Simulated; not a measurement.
# NiO2Ag2, r2SCAN +U: a self-consistent calculation at fixed positions

Program: an electronic-structure code (development build), plane waves with its own PAW datasets. The cell is strained, with displaced atoms. It was generated, and needn't be a real material.

## Input

Lengths are in Å, energies in eV and positions fractional. Keys for the starting density, mixing and convergence are left out.

```yaml
crystal:
  lattice:
    - [-0.012368, 3.003948, 0.001614]
    - [2.607893, -1.512685, 0.006377]
    - [-0.896267, 1.501098, -8.315614]
  atoms:
    - { symbol: Ni, position: [0.000522, 0.014745, 0.001168] }
    - { symbol: O, position: [0.396628, 0.663392, 0.879509] }
    - { symbol: O, position: [0.610334, 0.351446, 0.12492] }
    - { symbol: Ag, position: [0.797501, 0.228639, 0.635925] }
    - { symbol: Ag, position: [0.223042, 0.788363, 0.361838] }
kpoints:
  mp_grid: { grid: [7, 7, 2], shift: [0.5, 0.5, 0.0] }
magnetization:
  spin_polarized: true
scf:
  occupations: { method: fermi_dirac }
hamiltonian:
  pseudopotentials: { kind: paw }
  xc: r2scan
  hubbard:
    projectors: atomic
    sites: [{ species: Ni, l: d, u: 4.34, j: 0.73 }]
basis:
  ecutwfc: 500
```

## Result

- Free energy: -22186.9383 eV per cell, -4437.3877 eV per atom (its zero depends on the PAW datasets)
- Energy extrapolated to zero smearing: -22186.9116 eV per cell
- Valence electrons: 68
- k-points at the start of the run: 50
- Spin: collinear
- Total spin moment of the cell: about 1.0 μB

Electrons near each atom are the smooth valence density's integral over a sphere (radii in Å: Ni 1.38, O 0.95, Ag 1.40). The spheres may overlap, only waves up to 11 Å⁻¹ are summed, and the values aren't ionic charges. The spin moments are the program's own, from other spheres that don't overlap.

| Atom | Electrons | Spin moment, μB |
|---|---|---|
| Ni 1 | 17.93 | 1.39 |
| O 2 | 5.61 | -0.21 |
| O 3 | 5.61 | -0.21 |
| Ag 4 | 17.93 | -0.01 |
| Ag 5 | 17.93 | -0.01 |

Eigenvalues of the Hubbard occupation matrices (spin up; spin down):

- Ni 1 3d: 0.91 0.96 0.99 0.99 1.00; 0.23 0.28 1.00 1.00 1.00

Long-wave Fourier components of the smooth valence density, as the integral over the cell of the density times exp(-iG·r), in electrons:

| h k l | d, Å | Re | Im |
|---|---|---|---|
| 0 0 1 | 8.314 | 2.20 | -0.41 |
| 0 0 2 | 4.157 | 11.0 | -0.29 |
| 0 0 3 | 2.771 | 27.2 | 0.38 |
| 1 -1 1 | 2.597 | 12.8 | 0.93 |
| 0 1 0 | 2.586 | 12.1 | -1.17 |
| 1 0 0 | 2.579 | 11.4 | -0.24 |
| 1 -1 0 | 2.554 | -8.54 | 1.31 |
| 0 1 -1 | 2.550 | -5.42 | 0.06 |
| 1 0 1 | 2.536 | -8.23 | 1.03 |
| 1 -1 2 | 2.410 | 15.8 | 0.95 |
| 1 0 -1 | 2.397 | 16.7 | -0.76 |
| 0 1 1 | 2.396 | 17.5 | -1.35 |
| 0 1 -2 | 2.312 | 36.3 | -2.29 |
| 1 -1 -1 | 2.311 | 34.3 | 0.96 |

This state isn't known to be the ground state.
